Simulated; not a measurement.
# Be8Co4, PBE: a self-consistent calculation at fixed positions

Program: an electronic-structure code (development build), plane waves with its own PAW datasets. The cell is disordered. It was generated, and needn't be a real material.

## Input

Lengths are in Å, energies in eV and positions fractional. Keys for the starting density, mixing and convergence are left out.

```yaml
crystal:
  lattice:
    - [4.477567, -0.602897, 0.182105]
    - [-0.629953, 4.726509, 0.154562]
    - [-0.46361, 0.485679, 5.095621]
  atoms:
    - { symbol: Be, position: [0.168767, 0.039114, 0.250712] }
    - { symbol: Be, position: [0.884627, 0.6919, 0.135626] }
    - { symbol: Be, position: [0.514119, 0.410418, 0.492555] }
    - { symbol: Be, position: [0.43644, 0.9342, 0.032185] }
    - { symbol: Be, position: [0.920491, 0.661811, 0.532292] }
    - { symbol: Be, position: [0.275764, 0.547063, 0.208727] }
    - { symbol: Be, position: [0.704705, 0.023726, 0.744215] }
    - { symbol: Be, position: [0.592558, 0.830158, 0.380918] }
    - { symbol: Co, position: [0.987102, 0.401232, 0.890622] }
    - { symbol: Co, position: [0.517185, 0.568352, 0.858842] }
    - { symbol: Co, position: [0.215091, 0.029385, 0.669785] }
    - { symbol: Co, position: [0.882184, 0.260479, 0.387459] }
kpoints:
  mp_grid: { grid: [4, 4, 4], shift: [0.5, 0.5, 0.5] }
magnetization:
  spin_polarized: false
scf:
  occupations: { method: fermi_dirac }
  lower_state_search: "off"
hamiltonian:
  pseudopotentials: { kind: paw }
  xc: pbe
basis:
  ecutwfc: 420
```

## Result

- Free energy: -21242.2026 eV per cell, -1770.1836 eV per atom (its zero depends on the PAW datasets)
- Energy extrapolated to zero smearing: -21242.0524 eV per cell
- Valence electrons: 84
- k-points at the start of the run: 32
- Spin: not polarised

Electrons near each atom are the smooth valence density's integral over a sphere (radii in Å: Be 1.31, Co 1.39). The spheres may overlap, only waves up to 11 Å⁻¹ are summed, and the values aren't ionic charges.

| Atom | Electrons |
|---|---|
| Be 1 | 2.54 |
| Be 2 | 2.60 |
| Be 3 | 2.82 |
| Be 4 | 2.69 |
| Be 5 | 2.85 |
| Be 6 | 2.93 |
| Be 7 | 2.73 |
| Be 8 | 2.69 |
| Co 9 | 17.03 |
| Co 10 | 17.06 |
| Co 11 | 17.03 |
| Co 12 | 17.30 |

Long-wave Fourier components of the smooth valence density, as its integral over the cell times exp(-iG·r), in electrons:

| h k l | d, Å | Re | Im |
|---|---|---|---|
| 0 0 1 | 5.089 | 1.26 | 21.5 |
| 0 1 0 | 4.568 | -11.1 | -16.9 |
| 1 0 0 | 4.363 | 12.7 | -1.08 |
| 1 -1 0 | 3.657 | -3.07 | 8.03 |
| 0 1 1 | 3.635 | -25.9 | 5.56 |
| 1 0 -1 | 3.357 | -20.5 | 6.08 |
| 1 0 1 | 3.268 | 6.92 | -5.59 |
| 0 1 -1 | 3.204 | -15.5 | 12.4 |
| 1 -1 -1 | 3.161 | -5.92 | -5.17 |
| 1 1 0 | 2.816 | 8.15 | -35.4 |
| 1 -1 1 | 2.809 | 10.8 | 18.2 |
| 0 0 2 | 2.544 | -4.35 | 23.6 |
| 1 1 1 | 2.529 | 6.51 | 0.46 |
| 1 1 -1 | 2.403 | -18.7 | 4.64 |

This state isn't known to be the ground state.
